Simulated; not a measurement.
# NaS2Cr, a composed functional: a self-consistent calculation at fixed positions

Program: an electronic-structure code (development build), plane waves with its own PAW datasets. The cell matches entry 1538537 of the Crystallography Open Database, at 1.036 times its volume per atom.

## Input

Lengths are in Å, energies in eV and positions fractional. Keys for the starting density, mixing and convergence are left out.

```yaml
crystal:
  lattice:
    - [1.78769837, 1.03213024, 6.57277102]
    - [-1.78769837, 1.03213024, 6.57277102]
    - [0.0, -2.06426047, 6.57277102]
  atoms:
    - { symbol: Na, position: [0.5, 0.5, 0.5] }
    - { symbol: S, position: [0.263, 0.263, 0.263] }
    - { symbol: S, position: [0.737, 0.737, 0.737] }
    - { symbol: Cr, position: [0.0, 0.0, 0.0], spin: 3.0 }
kpoints:
  mp_grid: { grid: [6, 6, 6], shift: [0, 0, 0] }
magnetization:
  spin_polarized: true
scf:
  occupations: { method: fermi_dirac }
hamiltonian:
  pseudopotentials: { kind: paw }
  xc:
    exchange: pbe
    correlation: pbe
    exx: { coeff: 0.292, omega: 0.207 }
basis:
  ecutwfc: 420
```

## Result

- Free energy: -6673.3129 eV per cell, -1668.3282 eV per atom (its zero depends on the PAW datasets)
- Energy extrapolated to zero smearing: -6673.3129 eV per cell
- Valence electrons: 35
- k-points at the start of the run: 32
- Spin: collinear
- Total spin moment of the cell: about 3.0 μB

Electrons near each atom are the smooth valence density's integral over a sphere (radii in Å: Na 1.40, S 1.32, Cr 1.40). The spheres may overlap, only waves up to 11 Å⁻¹ are summed, and the values aren't ionic charges. The spin moments are the program's own, from other spheres that don't overlap.

| Atom | Electrons | Spin moment, μB |
|---|---|---|
| Na 1 | 8.33 | 0.00 |
| S 2 | 5.42 | -0.11 |
| S 3 | 5.42 | -0.11 |
| Cr 4 | 13.09 | 2.97 |

Long-wave Fourier components of the smooth valence density, as its integral over the cell times exp(-iG·r), in electrons:

| h k l | d, Å | Re | Im |
|---|---|---|---|
| 1 1 1 | 6.573 | 6.86 | 0.00 |
| 2 2 2 | 3.286 | 11.2 | 0.00 |
| 0 0 1 | 3.059 | 2.23 | 0.00 |
| 0 1 0 | 3.059 | 2.23 | 0.00 |
| 1 0 0 | 3.059 | 2.23 | 0.00 |
| 0 1 1 | 2.954 | 10.7 | 0.00 |
| 1 0 1 | 2.954 | 10.7 | 0.00 |
| 1 1 0 | 2.954 | 10.7 | 0.00 |
| 1 1 2 | 2.622 | 18.5 | 0.00 |
| 1 2 1 | 2.622 | 18.5 | 0.00 |
| 2 1 1 | 2.622 | 18.5 | 0.00 |
| 2 2 1 | 2.435 | 0.59 | 0.00 |
| 1 2 2 | 2.435 | 0.59 | 0.00 |
| 2 1 2 | 2.435 | 0.59 | 0.00 |

This state isn't known to be the ground state.
